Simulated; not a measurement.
# N2Ti2Br2, a composed functional: a self-consistent calculation at fixed positions

Program: an electronic-structure code (development build), plane waves with its own PAW datasets. The cell is a known structure type with other elements put in, then strained and with its atoms displaced. It was generated, and needn't be a real material.

## Input

Lengths are in Å, energies in eV and positions fractional. Keys for the starting density, mixing and convergence are left out.

```yaml
crystal:
  lattice:
    - [3.693294, -0.024422, 0.082141]
    - [-0.021782, 3.269975, -0.01126]
    - [0.186646, -0.028687, 8.497286]
  atoms:
    - { symbol: "N", position: [0.018432, 0.002599, 0.975817] }
    - { symbol: "N", position: [0.502283, 0.523114, 0.02514] }
    - { symbol: Ti, position: [0.987599, 0.498814, 0.081273], spin: 1.0 }
    - { symbol: Ti, position: [0.52119, 0.027013, 0.920389], spin: 1.0 }
    - { symbol: Br, position: [0.006919, 0.037732, 0.30551] }
    - { symbol: Br, position: [0.510675, 0.503166, 0.69042] }
kpoints:
  mp_grid: { grid: [3, 3, 1], shift: [0, 0, 0] }
magnetization:
  spin_polarized: true
scf:
  occupations: { method: fermi_dirac }
hamiltonian:
  pseudopotentials: { kind: paw }
  xc:
    exchange: hjs_pbesol
    correlation: pbesol
    exx: { coeff: 0.323, omega: 0.186 }
basis:
  ecutwfc: 420
```

## Result

The hybrid ran on the mesh above. Its free energy and density were then corrected to a 5×6×2 mesh, by adding the change that a PBEsol run showed between the two meshes.

- Free energy: -11247.2069 eV per cell, -1874.5345 eV per atom (its zero depends on the PAW datasets)
- Valence electrons: 48
- k-points at the start of the run: 5
- Spin: collinear, with every site's spin moment under 0.01 μB

Electrons near each atom are the smooth valence density's integral over a sphere (radii in Å: N 1.02, Ti 1.40, Br 1.40). The spheres may overlap, only waves up to 11 Å⁻¹ are summed, and the values aren't ionic charges.

| Atom | Electrons |
|---|---|
| N 1 | 5.33 |
| N 2 | 5.34 |
| Ti 3 | 12.36 |
| Ti 4 | 12.33 |
| Br 5 | 6.21 |
| Br 6 | 6.19 |

Long-wave Fourier components of the smooth valence density, as the integral over the cell of the density times exp(-iG·r), in electrons:

| h k l | d, Å | Re | Im |
|---|---|---|---|
| 0 0 1 | 8.491 | 24.3 | -0.18 |
| 0 0 2 | 4.245 | 10.7 | -0.34 |
| 1 0 0 | 3.690 | 0.03 | 1.42 |
| 1 0 1 | 3.441 | -0.43 | -12.0 |
| 1 0 -1 | 3.331 | 0.53 | 13.6 |
| 0 1 0 | 3.270 | -0.17 | -1.62 |
| 0 1 -1 | 3.058 | 0.15 | -3.00 |
| 0 1 1 | 3.045 | 0.01 | 2.07 |
| 1 0 2 | 2.848 | -0.19 | -5.82 |
| 0 0 3 | 2.830 | 11.3 | 0.10 |
| 1 0 -2 | 2.726 | -0.18 | 6.69 |
| 0 1 -2 | 2.599 | -1.27 | -15.1 |
| 0 1 2 | 2.583 | 1.41 | 15.2 |
| 1 -1 0 | 2.463 | -2.63 | -0.29 |

This state isn't known to be the ground state. A hybrid can settle in a wrong state on a partly filled d or f shell, so these values are doubtful.
